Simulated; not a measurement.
# I4Ca4Pd4, a composed functional +U: a self-consistent calculation at fixed positions

Program: an electronic-structure code (development build), plane waves with its own PAW datasets. The cell is a known structure type with other elements put in, then strained and with its atoms displaced. It was generated, and needn't be a real material.

## Input

Lengths are in Å, energies in eV and positions fractional. Keys for the starting density, mixing and convergence are left out.

```yaml
crystal:
  lattice:
    - [7.850414, -0.166711, -0.250967]
    - [-0.103748, 4.974876, -0.058221]
    - [-0.285373, -0.106379, 9.240333]
  atoms:
    - { symbol: I, position: [0.13954, 0.264857, 0.064189] }
    - { symbol: I, position: [0.34129, 0.754021, 0.566114] }
    - { symbol: I, position: [0.657897, 0.212322, 0.447465] }
    - { symbol: I, position: [0.816168, 0.755332, 0.937262] }
    - { symbol: Ca, position: [0.005406, 0.257425, 0.684189] }
    - { symbol: Ca, position: [0.488804, 0.764204, 0.192781] }
    - { symbol: Ca, position: [0.519372, 0.249084, 0.82711] }
    - { symbol: Ca, position: [0.992878, 0.752615, 0.315902] }
    - { symbol: Pd, position: [0.258291, 0.262351, 0.363237] }
    - { symbol: Pd, position: [0.236027, 0.771056, 0.88215] }
    - { symbol: Pd, position: [0.783325, 0.225426, 0.109029] }
    - { symbol: Pd, position: [0.723564, 0.775305, 0.619007] }
kpoints:
  mp_grid: { grid: [3, 4, 2], shift: [0.0, 0.5, 0.5] }
magnetization:
  spin_polarized: false
scf:
  occupations: { method: fermi_dirac, width: 0.0443 }
  lower_state_search: "off"
hamiltonian:
  pseudopotentials: { kind: paw }
  xc: { exchange: r2scan, correlation: pbe }
  hubbard:
    projectors: all-electron-ortho-atomic
    sites: [{ species: Pd, l: d, u_eff: 1.74 }]
basis:
  ecutwfc: 500
```

## Result

- Free energy: -65342.0870 eV per cell, -5445.1739 eV per atom (its zero depends on the PAW datasets)
- Energy extrapolated to zero smearing: -65342.0553 eV per cell
- Valence electrons: 180
- k-points at the start of the run: 12
- Spin: not polarised

Electrons near each atom are the smooth valence density's integral over a sphere (radii in Å: I 1.40, Ca 1.40, Pd 1.40). The spheres may overlap, only waves up to 11 Å⁻¹ are summed, and the values aren't ionic charges.

| Atom | Electrons |
|---|---|
| I 1 | 15.06 |
| I 2 | 15.05 |
| I 3 | 15.08 |
| I 4 | 15.07 |
| Ca 5 | 8.24 |
| Ca 6 | 8.24 |
| Ca 7 | 8.25 |
| Ca 8 | 8.25 |
| Pd 9 | 17.17 |
| Pd 10 | 17.15 |
| Pd 11 | 17.22 |
| Pd 12 | 17.21 |

Eigenvalues of the Hubbard occupation matrices (for one spin):

- Pd 9 4d: 0.96 0.97 0.98 0.98 0.99
- Pd 10 4d: 0.97 0.97 0.98 0.98 0.99
- Pd 11 4d: 0.96 0.97 0.98 0.98 0.98
- Pd 12 4d: 0.95 0.97 0.98 0.98 0.99

Long-wave Fourier components of the smooth valence density, as its integral over the cell times exp(-iG·r), in electrons:

| h k l | d, Å | Re | Im |
|---|---|---|---|
| 0 0 1 | 9.224 | 2.06 | 0.05 |
| 1 0 0 | 7.833 | 0.64 | 2.25 |
| 1 0 -1 | 6.167 | 25.5 | 5.06 |
| 1 0 1 | 5.792 | 18.0 | -2.79 |
| 0 1 0 | 4.970 | 8.92 | 0.31 |
| 0 0 2 | 4.612 | 21.9 | -0.47 |
| 0 1 -1 | 4.422 | 32.4 | -3.37 |
| 0 1 1 | 4.330 | -34.8 | -1.05 |
| 1 -1 0 | 4.281 | -3.34 | 13.7 |
| 1 1 0 | 4.117 | -2.63 | 0.76 |
| 1 0 -2 | 4.090 | -25.8 | 9.59 |
| 2 0 0 | 3.917 | -47.7 | -3.44 |
| 1 -1 -1 | 3.903 | -4.43 | 1.30 |
| 1 0 2 | 3.868 | 24.2 | 4.44 |

This state isn't known to be the ground state.
